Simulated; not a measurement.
# O8Nb2Nd2, r2SCAN: a self-consistent calculation at fixed positions

Program: an electronic-structure code (development build), plane waves with its own PAW datasets. The cell is strained, with displaced atoms. It was generated, and needn't be a real material.

## Input

Lengths are in Å, energies in eV and positions fractional. Keys for the starting density, mixing and convergence are left out.

```yaml
crystal:
  lattice:
    - [-0.398014, 0.009253, 4.991074]
    - [5.169444, -0.009648, -0.010638]
    - [2.375767, 5.59639, 2.499597]
  atoms:
    - { symbol: O, position: [0.011413, 0.21228, 0.055757] }
    - { symbol: O, position: [0.41868, 0.72639, 0.066338] }
    - { symbol: O, position: [0.995466, 0.787796, 0.9379] }
    - { symbol: O, position: [0.56889, 0.275182, 0.932338] }
    - { symbol: O, position: [0.278405, 0.934028, 0.424324] }
    - { symbol: O, position: [0.804754, 0.648696, 0.409004] }
    - { symbol: O, position: [0.717233, 0.046808, 0.591486] }
    - { symbol: O, position: [0.204594, 0.357331, 0.581724] }
    - { symbol: Nb, position: [0.13862, 0.899259, 0.198586] }
    - { symbol: Nb, position: [0.849389, 0.104762, 0.801788] }
    - { symbol: Nd, position: [0.616261, 0.363654, 0.262931] }
    - { symbol: Nd, position: [0.382686, 0.639362, 0.73276] }
kpoints:
  mp_grid: { grid: [4, 4, 3], shift: [0.0, 0.5, 0.0] }
magnetization:
  spin_polarized: false
scf:
  occupations: { method: cold, width: 0.0152 }
hamiltonian:
  pseudopotentials: { kind: paw }
  xc: r2scan
basis:
  ecutwfc: 500
```

## Result

- Free energy: -28378.6749 eV per cell, -2364.8896 eV per atom (its zero depends on the PAW datasets)
- Energy extrapolated to zero smearing: -28378.6751 eV per cell
- Valence electrons: 102
- k-points at the start of the run: 24
- Spin: not polarised

Electrons near each atom are the smooth valence density's integral over a sphere (radii in Å: O 0.95, Nb 1.40, Nd 1.40). The spheres may overlap, only waves up to 11 Å⁻¹ are summed, and the values aren't ionic charges.

| Atom | Electrons |
|---|---|
| O 1 | 5.89 |
| O 2 | 5.86 |
| O 3 | 5.85 |
| O 4 | 5.87 |
| O 5 | 5.81 |
| O 6 | 5.89 |
| O 7 | 5.85 |
| O 8 | 5.83 |
| Nb 9 | 12.71 |
| Nb 10 | 12.55 |
| Nd 11 | 11.61 |
| Nd 12 | 11.67 |

Long-wave Fourier components of the smooth valence density, as its integral over the cell times exp(-iG·r), in electrons:

| h k l | d, Å | Re | Im |
|---|---|---|---|
| 0 0 1 | 5.596 | 5.81 | 0.42 |
| 0 1 0 | 4.686 | 6.80 | 0.70 |
| 0 1 1 | 4.674 | 6.47 | -0.26 |
| 1 0 1 | 4.564 | 1.97 | -0.45 |
| 1 0 0 | 4.552 | -0.47 | -0.41 |
| 1 -1 0 | 3.740 | -0.07 | -0.02 |
| 1 1 1 | 3.447 | 1.70 | -0.17 |
| 1 -1 1 | 3.117 | -28.3 | -1.12 |
| 1 -1 -1 | 3.103 | 27.4 | 0.47 |
| 0 1 -1 | 3.027 | -1.15 | -1.30 |
| 0 1 2 | 3.017 | 0.50 | -0.33 |
| 1 0 2 | 2.993 | -6.37 | -1.30 |
| 1 0 -1 | 2.983 | 6.63 | 0.81 |
| 1 1 2 | 2.935 | -24.3 | -0.96 |

This state isn't known to be the ground state.
